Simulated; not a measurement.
# N4As8, r2SCAN: a self-consistent calculation at fixed positions

Program: an electronic-structure code (development build), plane waves with its own PAW datasets. The cell is a crystal's, with a point defect. It was generated, and needn't be a real material.

## Input

Lengths are in Å, energies in eV and positions fractional. Keys for the starting density, mixing and convergence are left out.

```yaml
crystal:
  lattice:
    - [5.874853, -0.00641, 0.022175]
    - [-0.006364, 5.822986, -0.006271]
    - [-2.616369, -0.002826, 5.280411]
  atoms:
    - { symbol: "N", position: [0.292084, 0.010423, 0.268599] }
    - { symbol: "N", position: [0.727199, 0.48477, 0.196907] }
    - { symbol: As, position: [0.732933, 0.019046, 0.761447] }
    - { symbol: "N", position: [0.246752, 0.472062, 0.785797] }
    - { symbol: As, position: [0.294725, 0.364488, 0.142877] }
    - { symbol: As, position: [0.644758, 0.888316, 0.328628] }
    - { symbol: "N", position: [0.632089, 0.633317, 0.85059] }
    - { symbol: As, position: [0.332101, 0.114646, 0.686192] }
    - { symbol: As, position: [0.192955, 0.60614, 0.382719] }
    - { symbol: As, position: [0.822752, 0.13679, 0.118172] }
    - { symbol: As, position: [0.813551, 0.34073, 0.630115] }
    - { symbol: As, position: [0.194161, 0.871632, 0.875282] }
kpoints:
  mp_grid: { grid: [4, 3, 4], shift: [0.0, 0.0, 0.0] }
magnetization:
  spin_polarized: false
scf:
  occupations: { method: fermi_dirac }
  lower_state_search: "off"
hamiltonian:
  pseudopotentials: { kind: paw }
  xc: r2scan
basis:
  ecutwfc: 500
```

## Result

- Free energy: -40435.5148 eV per cell, -3369.6262 eV per atom (its zero depends on the PAW datasets)
- Energy extrapolated to zero smearing: -40435.4256 eV per cell
- Valence electrons: 140
- k-points at the start of the run: 26
- Spin: not polarised

Electrons near each atom are the smooth valence density's integral over a sphere (radii in Å: N 1.02, As 1.40). The spheres may overlap, only waves up to 11 Å⁻¹ are summed, and the values aren't ionic charges.

| Atom | Electrons |
|---|---|
| N 1 | 4.63 |
| N 2 | 4.40 |
| As 3 | 15.08 |
| N 4 | 4.51 |
| As 5 | 14.19 |
| As 6 | 14.13 |
| N 7 | 4.30 |
| As 8 | 14.41 |
| As 9 | 13.92 |
| As 10 | 14.49 |
| As 11 | 14.09 |
| As 12 | 14.22 |

Long-wave Fourier components of the smooth valence density, as its integral over the cell times exp(-iG·r), in electrons:

| h k l | d, Å | Re | Im |
|---|---|---|---|
| 0 1 0 | 5.823 | 17.2 | -13.2 |
| 0 0 1 | 5.290 | 2.57 | 3.76 |
| 1 0 0 | 5.274 | -4.20 | -2.30 |
| 1 0 -1 | 4.994 | 4.64 | -5.30 |
| 0 1 -1 | 3.920 | 0.67 | -17.4 |
| 1 -1 0 | 3.915 | -16.2 | 16.8 |
| 0 1 1 | 3.911 | 12.5 | 9.89 |
| 1 1 0 | 3.903 | 2.05 | 12.0 |
| 1 -1 -1 | 3.792 | -5.83 | 7.07 |
| 1 1 -1 | 3.789 | 1.14 | -4.28 |
| 1 0 1 | 3.112 | 0.45 | -1.48 |
| 1 0 -2 | 2.940 | -4.25 | -1.57 |
| 2 0 -1 | 2.931 | 2.51 | 7.75 |
| 0 2 0 | 2.912 | 16.7 | 4.79 |

This state isn't known to be the ground state.
